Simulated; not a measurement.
# Zn6V2, r2SCAN0: a self-consistent calculation at fixed positions

Program: an electronic-structure code (development build), plane waves with its own PAW datasets. The cell is a crystal's, with a point defect. It was generated, and needn't be a real material.

## Input

Lengths are in Å, energies in eV and positions fractional. Keys for the starting density, mixing and convergence are left out.

```yaml
crystal:
  lattice:
    - [7.803756, -0.014227, -0.010878]
    - [-0.007113, 3.924932, -0.011168]
    - [-0.005439, -0.011168, 3.882173]
  atoms:
    - { symbol: Zn, position: [0.990405, 0.018562, 0.997716] }
    - { symbol: V, position: [0.511584, 0.020538, 0.038715] }
    - { symbol: V, position: [0.971365, 0.472647, 0.504716] }
    - { symbol: Zn, position: [0.491416, 0.486895, 0.507893] }
    - { symbol: Zn, position: [0.271383, 0.0151, 0.547665] }
    - { symbol: Zn, position: [0.751251, 0.011526, 0.521223] }
    - { symbol: Zn, position: [0.249065, 0.543437, 0.971607] }
    - { symbol: Zn, position: [0.777357, 0.423009, 0.003904] }
kpoints:
  mp_grid: { grid: [2, 3, 3], shift: [0, 0, 0] }
magnetization:
  spin_polarized: false
scf:
  occupations: { method: fermi_dirac }
hamiltonian:
  pseudopotentials: { kind: paw }
  xc: r2scan0
basis:
  ecutwfc: 500
```

## Result

The hybrid ran on the mesh above. Its free energy and density were then corrected to a 3×5×5 mesh, by adding the change that an r2SCAN run showed between the two meshes.

- Free energy: -25771.6981 eV per cell, -3221.4623 eV per atom (its zero depends on the PAW datasets)
- Valence electrons: 98
- k-points at the start of the run: 10
- Spin: not polarised

Electrons near each atom are the smooth valence density's integral over a sphere (radii in Å: Zn 1.40, V 1.40). The spheres may overlap, only waves up to 11 Å⁻¹ are summed, and the values aren't ionic charges.

| Atom | Electrons |
|---|---|
| Zn 1 | 11.48 |
| V 2 | 12.00 |
| V 3 | 12.10 |
| Zn 4 | 11.41 |
| Zn 5 | 11.45 |
| Zn 6 | 11.58 |
| Zn 7 | 11.36 |
| Zn 8 | 11.73 |

Long-wave Fourier components of the smooth valence density, as the integral over the cell of the density times exp(-iG·r), in electrons:

| h k l | d, Å | Re | Im |
|---|---|---|---|
| 1 0 0 | 7.804 | 0.41 | 3.03 |
| 0 1 0 | 3.925 | 1.41 | -8.41 |
| 2 0 0 | 3.902 | 0.52 | 10.1 |
| 0 0 1 | 3.882 | 0.11 | 4.12 |
| 1 -1 0 | 3.511 | -9.31 | 2.26 |
| 1 1 0 | 3.501 | 4.51 | -0.34 |
| 1 0 -1 | 3.480 | -0.34 | -2.15 |
| 1 0 1 | 3.472 | 6.51 | 1.42 |
| 2 -1 0 | 2.772 | -2.88 | -2.61 |
| 0 1 -1 | 2.768 | 0.95 | -0.12 |
| 2 1 0 | 2.762 | 1.11 | -4.95 |
| 2 0 -1 | 2.756 | 1.04 | 2.48 |
| 0 1 1 | 2.752 | 0.25 | -0.38 |
| 2 0 1 | 2.748 | -0.88 | -8.97 |

This state isn't known to be the ground state.
